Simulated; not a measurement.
# Co4C4O12, PBE +U: a self-consistent calculation at fixed positions

Program: an electronic-structure code (development build), plane waves with its own PAW datasets. The cell is a known structure type with other elements put in, at an estimated volume. It was generated, and needn't be a real material.

## Input

Lengths are in Å, energies in eV and positions fractional. Keys for the starting density, mixing and convergence are left out.

```yaml
crystal:
  lattice:
    - [0.0, 7.92157958, 0.0]
    - [-4.57353043, 5.28104968, 4.65599085]
    - [0.0, 5.28104968, 4.65599085]
  atoms:
    - { symbol: Co, position: [0.0, 0.0, 0.0] }
    - { symbol: Co, position: [0.5, 0.5, 0.5] }
    - { symbol: Co, position: [0.0, 0.0, 0.5] }
    - { symbol: Co, position: [0.5, 0.5, 0.0] }
    - { symbol: C, position: [0.0, 0.5, 0.25] }
    - { symbol: C, position: [0.5, 0.0, 0.75] }
    - { symbol: C, position: [0.0, 0.5, 0.75] }
    - { symbol: C, position: [0.5, 0.0, 0.25] }
    - { symbol: O, position: [0.0, 0.2213, 0.5287] }
    - { symbol: O, position: [0.5, 0.7213, 0.0287] }
    - { symbol: O, position: [0.13935, 0.63935, 0.11065] }
    - { symbol: O, position: [0.63935, 0.13935, 0.61065] }
    - { symbol: O, position: [0.36065, 0.13935, 0.61065] }
    - { symbol: O, position: [0.86065, 0.63935, 0.11065] }
    - { symbol: O, position: [0.0, 0.7787, 0.4713] }
    - { symbol: O, position: [0.5, 0.2787, 0.9713] }
    - { symbol: O, position: [0.36065, 0.86065, 0.38935] }
    - { symbol: O, position: [0.86065, 0.36065, 0.88935] }
    - { symbol: O, position: [0.13935, 0.36065, 0.88935] }
    - { symbol: O, position: [0.63935, 0.86065, 0.38935] }
kpoints:
  mp_grid: { grid: [4, 4, 6], shift: [0.0, 0.0, 0.5] }
magnetization:
  spin_polarized: true
scf:
  occupations: { method: fermi_dirac }
hamiltonian:
  pseudopotentials: { kind: paw }
  xc: pbe
  hubbard:
    projectors: all-electron-ortho-atomic
    sites: [{ species: Co, l: d, u_eff: 6.74 }]
basis:
  ecutwfc: 420
```

## Result

- Free energy: -28304.0668 eV per cell, -1415.2033 eV per atom (its zero depends on the PAW datasets)
- Energy extrapolated to zero smearing: -28304.0668 eV per cell
- Valence electrons: 156
- k-points at the start of the run: 48
- Spin: collinear
- Total spin moment of the cell: about 0.0 μB

Electrons near each atom are the smooth valence density's integral over a sphere (radii in Å: Co 1.39, C 1.06, O 0.95). The spheres may overlap, only waves up to 11 Å⁻¹ are summed, and the values aren't ionic charges. The spin moments are the program's own, from other spheres that don't overlap.

| Atom | Electrons | Spin moment, μB |
|---|---|---|
| Co 1 | 16.72 | -2.60 |
| Co 2 | 16.72 | -2.60 |
| Co 3 | 16.72 | 2.60 |
| Co 4 | 16.72 | 2.60 |
| C 5 | 6.15 | 0.00 |
| C 6 | 6.15 | 0.00 |
| C 7 | 6.15 | 0.00 |
| C 8 | 6.15 | 0.00 |
| O 9 | 6.06 | 0.00 |
| O 10 | 6.06 | 0.00 |
| O 11 | 6.06 | 0.00 |
| O 12 | 6.06 | 0.00 |
| O 13 | 6.06 | 0.00 |
| O 14 | 6.06 | 0.00 |
| O 15 | 6.06 | 0.00 |
| O 16 | 6.06 | 0.00 |
| O 17 | 6.06 | 0.00 |
| O 18 | 6.06 | 0.00 |
| O 19 | 6.06 | 0.00 |
| O 20 | 6.06 | 0.00 |

Long-wave Fourier components of the smooth valence density, as its integral over the cell times exp(-iG·r), in electrons:

| h k l | d, Å | Re | Im |
|---|---|---|---|
| 1 1 0 | 3.445 | 31.3 | 0.00 |
| 1 -1 0 | 3.445 | 31.3 | 0.00 |
| 2 2 2 | 3.445 | 31.3 | 0.00 |
| 2 0 0 | 2.619 | 63.6 | 0.00 |
| 1 1 2 | 2.619 | 63.6 | 0.00 |
| 1 3 2 | 2.619 | 63.6 | 0.00 |
| 0 2 2 | 2.328 | -6.51 | 0.00 |
| 0 2 0 | 2.287 | 29.2 | 0.00 |
| 3 1 2 | 2.287 | 29.2 | 0.00 |
| 3 3 2 | 2.287 | 29.2 | 0.00 |
| 0 1 -1 | 2.053 | -29.3 | 0.00 |
| 0 3 1 | 2.053 | 29.3 | 0.00 |
| 3 0 1 | 2.053 | -29.3 | 0.00 |
| 3 2 1 | 2.053 | 29.3 | 0.00 |

This state isn't known to be the ground state.
